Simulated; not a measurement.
# N4Y4, r2SCAN: a self-consistent calculation at fixed positions

Program: an electronic-structure code (development build), plane waves with its own PAW datasets. The cell is strained, with displaced atoms. It was generated, and needn't be a real material.

## Input

Lengths are in Å, energies in eV and positions fractional. Keys for the starting density, mixing and convergence are left out.

```yaml
crystal:
  lattice:
    - [-2.477844, -0.013153, 2.41418]
    - [2.474205, -4.841685, 2.436847]
    - [2.388687, 4.729861, 2.298717]
  atoms:
    - { symbol: "N", position: [0.008151, 0.999394, 0.007657] }
    - { symbol: "N", position: [0.996979, 0.503614, 0.499609] }
    - { symbol: "N", position: [0.509364, 0.001525, 0.492892] }
    - { symbol: "N", position: [0.501043, 0.498085, 0.006045] }
    - { symbol: "Y", position: [0.000466, 0.252747, 0.750918] }
    - { symbol: "Y", position: [0.991957, 0.747528, 0.255018] }
    - { symbol: "Y", position: [0.488843, 0.246824, 0.251826] }
    - { symbol: "Y", position: [0.49488, 0.745703, 0.755076] }
kpoints:
  mp_grid: { grid: [5, 3, 4], shift: [0.0, 0.0, 0.5] }
magnetization:
  spin_polarized: false
scf:
  occupations: { method: fermi_dirac, width: 0.0348 }
  lower_state_search: "off"
hamiltonian:
  pseudopotentials: { kind: paw }
  xc: r2scan
basis:
  ecutwfc: 500
```

## Result

- Free energy: -16993.5837 eV per cell, -2124.1980 eV per atom (its zero depends on the PAW datasets)
- Energy extrapolated to zero smearing: -16993.5837 eV per cell
- Valence electrons: 64
- k-points at the start of the run: 30
- Spin: not polarised

Electrons near each atom are the smooth valence density's integral over a sphere (radii in Å: N 1.02, Y 1.40). The spheres may overlap, only waves up to 11 Å⁻¹ are summed, and the values aren't ionic charges.

| Atom | Electrons |
|---|---|
| N 1 | 4.92 |
| N 2 | 4.93 |
| N 3 | 4.92 |
| N 4 | 4.93 |
| Y 5 | 9.07 |
| Y 6 | 9.12 |
| Y 7 | 9.13 |
| Y 8 | 9.07 |

Long-wave Fourier components of the smooth valence density, as its integral over the cell times exp(-iG·r), in electrons:

| h k l | d, Å | Re | Im |
|---|---|---|---|
| 0 1 0 | 5.622 | -0.33 | 0.02 |
| 0 0 1 | 5.449 | -0.05 | -0.64 |
| 0 1 -1 | 4.784 | 0.00 | 0.57 |
| 1 0 0 | 3.458 | 0.01 | -0.20 |
| 0 1 1 | 3.391 | 0.00 | -0.55 |
| 1 -1 0 | 2.968 | 0.35 | -0.25 |
| 1 0 -1 | 2.955 | -0.34 | -0.57 |
| 0 2 -1 | 2.924 | 0.29 | 0.80 |
| 1 1 0 | 2.923 | -0.60 | 0.11 |
| 1 0 1 | 2.886 | -0.18 | -0.33 |
| 0 1 -2 | 2.850 | 0.63 | -0.17 |
| 1 1 -1 | 2.814 | -6.11 | -1.62 |
| 0 2 0 | 2.811 | -6.14 | -0.56 |
| 1 -1 1 | 2.792 | -6.11 | -0.53 |

This state isn't known to be the ground state.
